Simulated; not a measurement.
# Mg4F8, a composed functional: a self-consistent calculation at fixed positions

Program: an electronic-structure code (development build), plane waves with its own PAW datasets. The cell is strained, with displaced atoms. It was generated, and needn't be a real material.

## Input

Lengths are in Å, energies in eV and positions fractional. Keys for the starting density, mixing and convergence are left out.

```yaml
crystal:
  lattice:
    - [4.783892, 0.020521, 0.010625]
    - [0.020521, 4.779026, -0.001816]
    - [0.010625, -0.001816, 4.780779]
  atoms:
    - { symbol: Mg, position: [0.996767, 0.988848, 0.006113] }
    - { symbol: Mg, position: [0.490825, 0.996343, 0.505134] }
    - { symbol: Mg, position: [0.498171, 0.479141, 0.98582] }
    - { symbol: Mg, position: [0.005641, 0.507409, 0.50239] }
    - { symbol: F, position: [0.336241, 0.334847, 0.341103] }
    - { symbol: F, position: [0.154919, 0.635878, 0.860726] }
    - { symbol: F, position: [0.83056, 0.15069, 0.628419] }
    - { symbol: F, position: [0.634416, 0.839715, 0.156069] }
    - { symbol: F, position: [0.649846, 0.661499, 0.652537] }
    - { symbol: F, position: [0.830901, 0.345549, 0.171976] }
    - { symbol: F, position: [0.150245, 0.848599, 0.355256] }
    - { symbol: F, position: [0.350035, 0.170861, 0.82379] }
kpoints:
  mp_grid: { grid: [4, 4, 4], shift: [0.0, 0.5, 0.0] }
magnetization:
  spin_polarized: false
scf:
  occupations: { method: fermi_dirac }
  lower_state_search: "off"
hamiltonian:
  pseudopotentials: { kind: paw }
  xc: { exchange: rpw86, correlation: lyp }
basis:
  ecutwfc: 420
```

## Result

- Free energy: -14288.3654 eV per cell, -1190.6971 eV per atom (its zero depends on the PAW datasets)
- Energy extrapolated to zero smearing: -14288.3654 eV per cell
- Valence electrons: 96
- k-points at the start of the run: 32
- Spin: not polarised

Electrons near each atom are the smooth valence density's integral over a sphere (radii in Å: Mg 1.40, F 0.96). The spheres may overlap, only waves up to 11 Å⁻¹ are summed, and the values aren't ionic charges.

| Atom | Electrons |
|---|---|
| Mg 1 | 9.72 |
| Mg 2 | 10.65 |
| Mg 3 | 10.48 |
| Mg 4 | 10.20 |
| F 5 | 6.82 |
| F 6 | 6.82 |
| F 7 | 6.81 |
| F 8 | 6.81 |
| F 9 | 6.82 |
| F 10 | 6.82 |
| F 11 | 6.83 |
| F 12 | 6.85 |

Long-wave Fourier components of the smooth valence density, as its integral over the cell times exp(-iG·r), in electrons:

| h k l | d, Å | Re | Im |
|---|---|---|---|
| 1 0 0 | 4.784 | -1.57 | -0.65 |
| 0 0 1 | 4.781 | -2.06 | -0.13 |
| 0 1 0 | 4.779 | -0.49 | -0.68 |
| 1 1 0 | 3.396 | -0.89 | 2.45 |
| 1 0 1 | 3.389 | -0.12 | -2.11 |
| 0 1 -1 | 3.381 | -2.12 | 1.46 |
| 0 1 1 | 3.378 | -2.02 | -0.89 |
| 1 0 -1 | 3.374 | -1.30 | 1.61 |
| 1 -1 0 | 3.366 | -0.25 | -0.95 |
| 1 1 1 | 2.772 | 17.6 | 1.02 |
| 1 1 -1 | 2.765 | 21.6 | 3.59 |
| 1 -1 1 | 2.757 | 19.8 | 0.62 |
| 1 -1 -1 | 2.748 | 20.0 | -1.42 |
| 2 0 0 | 2.392 | 11.5 | -0.70 |

This state isn't known to be the ground state.
